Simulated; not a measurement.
# BaGe2Rh2, a composed functional: a self-consistent calculation at fixed positions

Program: an electronic-structure code (development build), plane waves with its own PAW datasets. The cell is a known structure type with other elements put in, at an estimated volume. It was generated, and needn't be a real material.

## Input

Lengths are in Å, energies in eV and positions fractional. Keys for the starting density, mixing and convergence are left out.

```yaml
crystal:
  lattice:
    - [0.0, 3.865465, 0.0]
    - [3.865465, 0.0, 0.0]
    - [1.932732, 1.932732, -6.352985]
  atoms:
    - { symbol: Ba, position: [0.0, 0.0, 0.0] }
    - { symbol: Ge, position: [0.3542, 0.3542, 0.2916] }
    - { symbol: Ge, position: [0.6458, 0.6458, 0.7084] }
    - { symbol: Rh, position: [0.75, 0.25, 0.5] }
    - { symbol: Rh, position: [0.25, 0.75, 0.5] }
kpoints:
  mp_grid: { grid: [5, 5, 3], shift: [0.0, 0.0, 0.0] }
magnetization:
  spin_polarized: false
scf:
  occupations: { method: cold, width: 0.0428 }
  lower_state_search: "off"
hamiltonian:
  pseudopotentials: { kind: paw }
  xc: { exchange: { b88: 0.77, pbe: 0.23 }, correlation: lyp }
basis:
  ecutwfc: 420
```

## Result

- Free energy: -27396.9964 eV per cell, -5479.3993 eV per atom (its zero depends on the PAW datasets)
- Energy extrapolated to zero smearing: -27396.9963 eV per cell
- Valence electrons: 72
- k-points at the start of the run: 24
- Spin: not polarised

Electrons near each atom are the smooth valence density's integral over a sphere (radii in Å: Ba 1.40, Ge 1.40, Rh 1.40). The spheres may overlap, only waves up to 11 Å⁻¹ are summed, and the values aren't ionic charges.

| Atom | Electrons |
|---|---|
| Ba 1 | 7.44 |
| Ge 2 | 13.68 |
| Ge 3 | 13.68 |
| Rh 4 | 16.75 |
| Rh 5 | 16.75 |

Long-wave Fourier components of the smooth valence density, as its integral over the cell times exp(-iG·r), in electrons:

| h k l | d, Å | Re | Im |
|---|---|---|---|
| 0 0 1 | 6.353 | -29.5 | 0.00 |
| 0 1 0 | 3.698 | -8.45 | 0.00 |
| 0 1 1 | 3.698 | -8.45 | 0.00 |
| 1 0 0 | 3.698 | -8.45 | 0.00 |
| 1 0 1 | 3.698 | -8.45 | 0.00 |
| 0 0 2 | 3.176 | 8.73 | 0.00 |
| 0 1 2 | 2.855 | 20.4 | 0.00 |
| 1 0 2 | 2.855 | 20.4 | 0.00 |
| 0 1 -1 | 2.855 | 20.4 | 0.00 |
| 1 0 -1 | 2.855 | 20.4 | 0.00 |
| 1 1 1 | 2.733 | 1.53 | 0.00 |
| 1 -1 0 | 2.733 | 1.53 | 0.00 |
| 1 1 2 | 2.511 | 16.0 | 0.00 |
| 1 1 0 | 2.511 | 16.0 | 0.00 |

This state isn't known to be the ground state.
